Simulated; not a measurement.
# Si2Os2Dy, a composed functional: a self-consistent calculation at fixed positions

Program: an electronic-structure code (development build), plane waves with its own PAW datasets. The cell is a known structure type with other elements put in, then strained and with its atoms displaced. It was generated, and needn't be a real material.

## Input

Lengths are in Å, energies in eV and positions fractional. Keys for the starting density, mixing and convergence are left out.

```yaml
crystal:
  lattice:
    - [0.034087, 4.233162, 0.06223]
    - [3.941044, 0.034087, 0.106139]
    - [1.863188, 2.060702, -4.687736]
  atoms:
    - { symbol: Si, position: [0.382034, 0.425427, 0.258471] }
    - { symbol: Si, position: [0.521878, 0.537805, 0.782494] }
    - { symbol: Os, position: [0.788257, 0.182294, 0.482857] }
    - { symbol: Os, position: [0.197016, 0.701815, 0.521682] }
    - { symbol: Dy, position: [0.947458, 0.977403, 0.025134] }
kpoints:
  mp_grid: { grid: [5, 5, 4], shift: [0.5, 0.0, 0.0] }
magnetization:
  spin_polarized: false
scf:
  occupations: { method: fermi_dirac, width: 0.0215 }
  lower_state_search: standard
hamiltonian:
  pseudopotentials: { kind: paw }
  xc: { exchange: r2scan, correlation: pbesol }
basis:
  ecutwfc: 500
```

## Result

- Free energy: -34729.2817 eV per cell, -6945.8563 eV per atom (its zero depends on the PAW datasets)
- Energy extrapolated to zero smearing: -34729.2738 eV per cell
- Valence electrons: 60
- k-points at the start of the run: 51
- Spin: not polarised

Electrons near each atom are the smooth valence density's integral over a sphere (radii in Å: Si 1.40, Os 1.40, Dy 1.40). The spheres may overlap, only waves up to 11 Å⁻¹ are summed, and the values aren't ionic charges.

| Atom | Electrons |
|---|---|
| Si 1 | 4.76 |
| Si 2 | 4.08 |
| Os 3 | 15.22 |
| Os 4 | 15.50 |
| Dy 5 | 17.97 |

Long-wave Fourier components of the smooth valence density, as its integral over the cell times exp(-iG·r), in electrons:

| h k l | d, Å | Re | Im |
|---|---|---|---|
| 0 0 1 | 4.765 | -8.89 | -2.27 |
| 1 0 0 | 3.910 | 17.1 | 4.03 |
| 1 0 1 | 3.826 | 8.99 | 2.11 |
| 0 1 0 | 3.708 | 12.1 | 2.14 |
| 0 1 1 | 3.573 | 9.12 | -1.57 |
| 1 1 1 | 2.905 | -3.10 | -2.63 |
| 1 -1 0 | 2.860 | -1.74 | 7.91 |
| 1 0 -1 | 2.577 | 4.20 | 5.13 |
| 1 1 0 | 2.548 | 24.1 | 11.3 |
| 0 1 -1 | 2.538 | 11.7 | 3.63 |
| 1 0 2 | 2.506 | 12.5 | 0.21 |
| 1 -1 1 | 2.473 | 24.3 | -4.33 |
| 1 -1 -1 | 2.433 | 21.9 | -0.26 |
| 1 1 2 | 2.418 | 22.8 | 6.80 |

This state isn't known to be the ground state.
